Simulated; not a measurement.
# ZrRu4Ge, PBE: a self-consistent calculation at fixed positions

Program: an electronic-structure code (development build), plane waves with its own PAW datasets. The cell is a known structure type with other elements put in, at an estimated volume. It was generated, and needn't be a real material.

## Input

Lengths are in Å, energies in eV and positions fractional. Keys for the starting density, mixing and convergence are left out.

```yaml
crystal:
  lattice:
    - [0.0, 3.46724448, 3.46724448]
    - [3.46724448, 0.0, 3.46724448]
    - [3.46724448, 3.46724448, 0.0]
  atoms:
    - { symbol: Zr, position: [0.0, 0.0, 0.0] }
    - { symbol: Ru, position: [0.625, 0.625, 0.625] }
    - { symbol: Ru, position: [0.125, 0.625, 0.625] }
    - { symbol: Ru, position: [0.625, 0.625, 0.125] }
    - { symbol: Ru, position: [0.625, 0.125, 0.625] }
    - { symbol: Ge, position: [0.25, 0.25, 0.25] }
kpoints:
  mp_grid: { grid: [5, 5, 5], shift: [0.0, 0.0, 0.0] }
magnetization:
  spin_polarized: false
scf:
  occupations: { method: fermi_dirac }
  lower_state_search: "off"
hamiltonian:
  pseudopotentials: { kind: paw }
  xc: pbe
basis:
  ecutwfc: 420
```

## Result

- Free energy: -31992.0406 eV per cell, -5332.0068 eV per atom (its zero depends on the PAW datasets)
- Energy extrapolated to zero smearing: -31991.9410 eV per cell
- Valence electrons: 90
- k-points at the start of the run: 10
- Spin: not polarised

Electrons near each atom are the smooth valence density's integral over a sphere (radii in Å: Zr 1.40, Ru 1.40, Ge 1.40). The spheres may overlap, only waves up to 11 Å⁻¹ are summed, and the values aren't ionic charges.

| Atom | Electrons |
|---|---|
| Zr 1 | 10.33 |
| Ru 2 | 15.85 |
| Ru 3 | 15.85 |
| Ru 4 | 15.85 |
| Ru 5 | 15.85 |
| Ge 6 | 13.06 |

Long-wave Fourier components of the smooth valence density, as its integral over the cell times exp(-iG·r), in electrons:

| h k l | d, Å | Re | Im |
|---|---|---|---|
| 0 0 1 | 4.004 | -8.96 | 5.79 |
| 0 1 0 | 4.004 | -8.96 | 5.79 |
| 1 0 0 | 4.004 | -8.96 | 5.79 |
| 1 1 1 | 4.004 | -8.96 | -5.79 |
| 0 1 1 | 3.467 | -3.46 | 0.00 |
| 1 0 1 | 3.467 | -3.46 | 0.00 |
| 1 1 0 | 3.467 | -3.46 | 0.00 |
| 0 1 -1 | 2.452 | 12.9 | 0.00 |
| 1 0 -1 | 2.452 | 12.9 | 0.00 |
| 1 1 2 | 2.452 | 12.9 | 0.00 |
| 1 2 1 | 2.452 | 12.9 | 0.00 |
| 1 -1 0 | 2.452 | 12.9 | 0.00 |
| 2 1 1 | 2.452 | 12.9 | 0.00 |
| 0 1 2 | 2.091 | 12.2 | 16.3 |

This state isn't known to be the ground state.
